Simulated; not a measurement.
# Ba3Hf2Br2O5, a composed functional: a self-consistent calculation at fixed positions

Program: an electronic-structure code (development build), plane waves with its own PAW datasets. The cell is a known structure type with other elements put in, at an estimated volume. It was generated, and needn't be a real material.

## Input

Lengths are in Å, energies in eV and positions fractional. Keys for the starting density, mixing and convergence are left out.

```yaml
crystal:
  lattice:
    - [0.0, 4.228443, 0.0]
    - [4.228443, 0.0, 0.0]
    - [2.114222, 2.114222, -12.848123]
  atoms:
    - { symbol: Ba, position: [0.5, 0.5, 0.0] }
    - { symbol: Ba, position: [0.3448, 0.3448, 0.3104] }
    - { symbol: Ba, position: [0.6552, 0.6552, 0.6896] }
    - { symbol: Hf, position: [0.0794, 0.0794, 0.8412] }
    - { symbol: Hf, position: [0.9206, 0.9206, 0.1588] }
    - { symbol: Br, position: [0.2048, 0.2048, 0.5904] }
    - { symbol: Br, position: [0.7952, 0.7952, 0.4096] }
    - { symbol: O, position: [0.5896, 0.0896, 0.8208] }
    - { symbol: O, position: [0.0896, 0.5896, 0.8208] }
    - { symbol: O, position: [0.4104, 0.9104, 0.1792] }
    - { symbol: O, position: [0.9104, 0.4104, 0.1792] }
    - { symbol: O, position: [0.0, 0.0, 0.0] }
kpoints:
  mp_grid: { grid: [4, 4, 2], shift: [0.5, 0.5, 0.5] }
magnetization:
  spin_polarized: false
scf:
  occupations: { method: fermi_dirac }
  lower_state_search: "off"
hamiltonian:
  pseudopotentials: { kind: paw }
  xc: { exchange: { slater: 0.86, rpw86: 0.14 }, correlation: lda }
basis:
  ecutwfc: 420
```

## Result

- Free energy: -56774.6213 eV per cell, -4731.2184 eV per atom (its zero depends on the PAW datasets)
- Energy extrapolated to zero smearing: -56774.5417 eV per cell
- Valence electrons: 126
- k-points at the start of the run: 10
- Spin: not polarised

Electrons near each atom are the smooth valence density's integral over a sphere (radii in Å: Ba 1.40, Hf 1.40, Br 1.40, O 0.95). The spheres may overlap, only waves up to 11 Å⁻¹ are summed, and the values aren't ionic charges.

| Atom | Electrons |
|---|---|
| Ba 1 | 7.38 |
| Ba 2 | 7.44 |
| Ba 3 | 7.44 |
| Hf 4 | 24.40 |
| Hf 5 | 24.40 |
| Br 6 | 6.13 |
| Br 7 | 6.13 |
| O 8 | 5.69 |
| O 9 | 5.69 |
| O 10 | 5.69 |
| O 11 | 5.69 |
| O 12 | 5.70 |

Long-wave Fourier components of the smooth valence density, as its integral over the cell times exp(-iG·r), in electrons:

| h k l | d, Å | Re | Im |
|---|---|---|---|
| 0 0 1 | 12.848 | 34.7 | 0.00 |
| 0 0 2 | 6.424 | -26.5 | 0.00 |
| 0 0 3 | 4.283 | -39.5 | 0.00 |
| 0 1 0 | 4.172 | 32.3 | 0.00 |
| 0 1 1 | 4.172 | 32.3 | 0.00 |
| 1 0 0 | 4.172 | 32.3 | 0.00 |
| 1 0 1 | 4.172 | 32.3 | 0.00 |
| 0 1 2 | 3.792 | 6.64 | 0.00 |
| 0 1 -1 | 3.792 | 6.64 | 0.00 |
| 1 0 2 | 3.792 | 6.64 | 0.00 |
| 1 0 -1 | 3.792 | 6.64 | 0.00 |
| 0 1 3 | 3.265 | -23.1 | 0.00 |
| 1 0 3 | 3.265 | -23.1 | 0.00 |
| 0 1 -2 | 3.265 | -23.1 | 0.00 |

This state isn't known to be the ground state.
